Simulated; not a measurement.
# Cs2FeI6Na, PBE: a self-consistent calculation at fixed positions

Program: an electronic-structure code (development build), plane waves with its own PAW datasets. The cell is a known structure type with other elements put in, then strained and with its atoms displaced. It was generated, and needn't be a real material.

## Input

Lengths are in Å, energies in eV and positions fractional. Keys for the starting density, mixing and convergence are left out.

```yaml
crystal:
  lattice:
    - [0.024617, 5.440248, 5.427753]
    - [5.426802, -0.065182, 5.517552]
    - [5.358267, 5.461512, 0.003353]
  atoms:
    - { symbol: Cs, position: [0.258488, 0.243506, 0.252252] }
    - { symbol: Cs, position: [0.754465, 0.7574, 0.746305] }
    - { symbol: Fe, position: [0.988433, 0.024922, 0.986002] }
    - { symbol: I, position: [0.767997, 0.233398, 0.231632] }
    - { symbol: I, position: [0.243698, 0.752149, 0.227109] }
    - { symbol: I, position: [0.212697, 0.796154, 0.772932] }
    - { symbol: I, position: [0.771128, 0.231618, 0.765261] }
    - { symbol: I, position: [0.231245, 0.233166, 0.759101] }
    - { symbol: I, position: [0.788115, 0.777712, 0.219077] }
    - { symbol: Na, position: [0.511724, 0.494911, 0.51276] }
kpoints:
  mp_grid: { grid: [3, 3, 3], shift: [0.0, 0.0, 0.0] }
magnetization:
  spin_polarized: false
scf:
  occupations: { method: fermi_dirac }
  lower_state_search: "off"
hamiltonian:
  pseudopotentials: { kind: paw }
  xc: pbe
basis:
  ecutwfc: 420
```

## Result

- Free energy: -62392.2196 eV per cell, -6239.2220 eV per atom (its zero depends on the PAW datasets)
- Energy extrapolated to zero smearing: -62392.0874 eV per cell
- Valence electrons: 145
- k-points at the start of the run: 14
- Spin: not polarised

Electrons near each atom are the smooth valence density's integral over a sphere (radii in Å: Cs 1.40, Fe 1.40, I 1.40, Na 1.40). The spheres may overlap, only waves up to 11 Å⁻¹ are summed, and the values aren't ionic charges.

| Atom | Electrons |
|---|---|
| Cs 1 | 6.70 |
| Cs 2 | 6.71 |
| Fe 3 | 16.29 |
| I 4 | 15.21 |
| I 5 | 15.15 |
| I 6 | 15.24 |
| I 7 | 15.25 |
| I 8 | 15.21 |
| I 9 | 15.21 |
| Na 10 | 8.34 |

Long-wave Fourier components of the smooth valence density, as its integral over the cell times exp(-iG·r), in electrons:

| h k l | d, Å | Re | Im |
|---|---|---|---|
| 0 1 0 | 6.372 | 18.8 | -3.11 |
| 1 1 1 | 6.273 | 20.8 | 0.77 |
| 0 0 1 | 6.266 | 17.3 | 2.18 |
| 1 0 0 | 6.234 | 19.2 | 1.51 |
| 1 0 1 | 5.483 | 38.5 | 3.71 |
| 1 1 0 | 5.470 | 39.7 | 0.80 |
| 0 1 1 | 5.380 | 39.6 | 4.60 |
| 0 1 -1 | 3.903 | 5.38 | -2.53 |
| 1 2 1 | 3.869 | 7.30 | 3.52 |
| 1 -1 0 | 3.855 | 6.41 | 0.07 |
| 2 1 1 | 3.842 | 6.66 | 1.63 |
| 1 1 2 | 3.825 | 6.07 | 0.64 |
| 1 0 -1 | 3.803 | 6.88 | -0.99 |
| 1 -1 1 | 3.327 | 5.51 | 6.34 |

This state isn't known to be the ground state.
